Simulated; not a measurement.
# Zn4P3, a composed functional +U: a self-consistent calculation at fixed positions

Program: an electronic-structure code (development build), plane waves with its own PAW datasets. The cell is a crystal's, with a point defect. It was generated, and needn't be a real material.

## Input

Lengths are in Å, energies in eV and positions fractional. Keys for the starting density, mixing and convergence are left out.

```yaml
crystal:
  lattice:
    - [4.105927, -0.000729, -0.00981]
    - [-0.000729, 4.096364, -0.022399]
    - [-0.024333, -0.05556, 10.207872]
  atoms:
    - { symbol: Zn, position: [0.002989, 0.530894, 0.174755] }
    - { symbol: Zn, position: [0.530078, 0.949102, 0.209313] }
    - { symbol: Zn, position: [0.005479, 0.480171, 0.862197] }
    - { symbol: Zn, position: [0.502939, 0.008978, 0.829344] }
    - { symbol: P, position: [0.494418, 0.570156, 0.306772] }
    - { symbol: P, position: [0.470565, 0.543846, 0.70895] }
    - { symbol: P, position: [0.986043, 0.027375, 0.999745] }
kpoints:
  mp_grid: { grid: [5, 5, 2], shift: [0.0, 0.5, 0.5] }
magnetization:
  spin_polarized: false
scf:
  occupations: { method: fermi_dirac }
  lower_state_search: "off"
hamiltonian:
  pseudopotentials: { kind: paw }
  xc: { exchange: r2scan, correlation: pbe }
  hubbard:
    projectors: all-electron-ortho-atomic
    sites: [{ species: P, l: p, u_eff: 6.33 }]
basis:
  ecutwfc: 500
```

## Result

- Free energy: -15565.3593 eV per cell, -2223.6228 eV per atom (its zero depends on the PAW datasets)
- Energy extrapolated to zero smearing: -15565.3292 eV per cell
- Valence electrons: 63
- k-points at the start of the run: 25
- Spin: not polarised

Electrons near each atom are the smooth valence density's integral over a sphere (radii in Å: Zn 1.40, P 1.39). The spheres may overlap, only waves up to 11 Å⁻¹ are summed, and the values aren't ionic charges.

| Atom | Electrons |
|---|---|
| Zn 1 | 11.10 |
| Zn 2 | 11.58 |
| Zn 3 | 11.17 |
| Zn 4 | 11.17 |
| P 5 | 5.07 |
| P 6 | 4.41 |
| P 7 | 4.67 |

Eigenvalues of the Hubbard occupation matrices (for one spin):

- P 5 3p: 0.76 0.76 0.80
- P 6 3p: 0.44 0.81 0.85
- P 7 3p: 0.79 0.84 0.86

Long-wave Fourier components of the smooth valence density, as its integral over the cell times exp(-iG·r), in electrons:

| h k l | d, Å | Re | Im |
|---|---|---|---|
| 0 0 1 | 10.207 | 22.8 | -2.41 |
| 0 0 2 | 5.104 | -24.3 | 6.13 |
| 1 0 0 | 4.106 | -2.94 | 1.12 |
| 0 1 0 | 4.096 | -2.88 | 4.76 |
| 0 1 -1 | 3.816 | -5.55 | -1.19 |
| 1 0 -1 | 3.816 | 5.96 | 1.13 |
| 1 0 1 | 3.803 | 9.97 | 0.05 |
| 0 1 1 | 3.787 | 7.01 | 0.21 |
| 0 0 3 | 3.402 | -25.7 | 11.3 |
| 0 1 -2 | 3.212 | -4.00 | -5.99 |
| 1 0 -2 | 3.207 | 10.5 | 1.19 |
| 1 0 2 | 3.192 | 12.0 | -2.63 |
| 0 1 2 | 3.178 | 3.60 | -3.15 |
| 1 -1 0 | 2.900 | -26.9 | 5.60 |

This state isn't known to be the ground state.
